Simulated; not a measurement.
# F6CoSn, PBE +U: a self-consistent calculation at fixed positions

Program: an electronic-structure code (development build), plane waves with its own PAW datasets. The cell is disordered. It was generated, and needn't be a real material.

## Input

Lengths are in Å, energies in eV and positions fractional. Keys for the starting density, mixing and convergence are left out.

```yaml
crystal:
  lattice:
    - [4.548074, -0.62329, -0.253207]
    - [-0.613664, 5.697545, 0.024639]
    - [-1.191009, 0.460646, 4.469053]
  atoms:
    - { symbol: F, position: [0.91737, 0.624027, 0.260772] }
    - { symbol: F, position: [0.389128, 0.114873, 0.932172] }
    - { symbol: F, position: [0.191627, 0.03439, 0.433007] }
    - { symbol: F, position: [0.684115, 0.884907, 0.045037] }
    - { symbol: F, position: [0.313573, 0.342075, 0.18824] }
    - { symbol: F, position: [0.127477, 0.753046, 0.854015] }
    - { symbol: Co, position: [0.513669, 0.707141, 0.520223] }
    - { symbol: Sn, position: [0.847754, 0.256158, 0.66795] }
  symmetry: { detect: false, time_reversal: true }
kpoints:
  mp_grid: { grid: [4, 3, 4], shift: [0.5, 0.5, 0.0] }
magnetization:
  spin_polarized: true
scf:
  occupations: { method: fermi_dirac }
  lower_state_search: "off"
hamiltonian:
  pseudopotentials: { kind: paw }
  xc: pbe
  hubbard:
    projectors: all-electron-ortho-atomic
    sites: [{ species: Co, l: d, u: 3.32, j: 0.54 }]
basis:
  ecutwfc: 420
```

## Result

- Free energy: -15987.8168 eV per cell, -1998.4771 eV per atom (its zero depends on the PAW datasets)
- Energy extrapolated to zero smearing: -15987.7631 eV per cell
- Valence electrons: 73
- k-points at the start of the run: 24
- Spin: collinear
- Total spin moment of the cell: about 5.0 μB

Electrons near each atom are the smooth valence density's integral over a sphere (radii in Å: F 0.96, Co 1.39, Sn 1.40). The spheres may overlap, only waves up to 11 Å⁻¹ are summed, and the values aren't ionic charges. The spin moments are the program's own, from other spheres that don't overlap.

| Atom | Electrons | Spin moment, μB |
|---|---|---|
| F 1 | 6.55 | 0.23 |
| F 2 | 6.51 | 0.46 |
| F 3 | 6.50 | 0.42 |
| F 4 | 6.50 | 0.43 |
| F 5 | 6.53 | 0.35 |
| F 6 | 6.52 | 0.27 |
| Co 7 | 15.28 | 2.74 |
| Sn 8 | 11.72 | 0.00 |

Eigenvalues of the Hubbard occupation matrices (spin up; spin down):

- Co 7 3d: 0.99 1.00 1.00 1.00 1.00; 0.05 0.06 0.10 0.99 1.00

Long-wave Fourier components of the smooth valence density, as the integral over the cell of the density times exp(-iG·r), in electrons:

| h k l | d, Å | Re | Im |
|---|---|---|---|
| 0 1 0 | 5.552 | 3.65 | 7.50 |
| 0 0 1 | 4.396 | -7.29 | 1.83 |
| 1 0 0 | 4.257 | -5.75 | -1.80 |
| 1 -1 0 | 3.789 | 0.97 | 3.43 |
| 1 0 -1 | 3.654 | 8.09 | -4.09 |
| 0 1 1 | 3.548 | 9.06 | -0.53 |
| 1 -1 -1 | 3.437 | 2.13 | 3.35 |
| 0 1 -1 | 3.354 | 2.49 | -10.0 |
| 1 1 0 | 3.078 | -5.19 | -10.4 |
| 0 2 0 | 2.776 | -18.9 | -7.98 |
| 1 1 -1 | 2.773 | -19.8 | 9.45 |
| 1 0 1 | 2.683 | -0.20 | -1.65 |
| 1 -2 0 | 2.591 | 6.80 | -6.44 |
| 1 -1 1 | 2.514 | -6.98 | -22.1 |

This state isn't known to be the ground state.
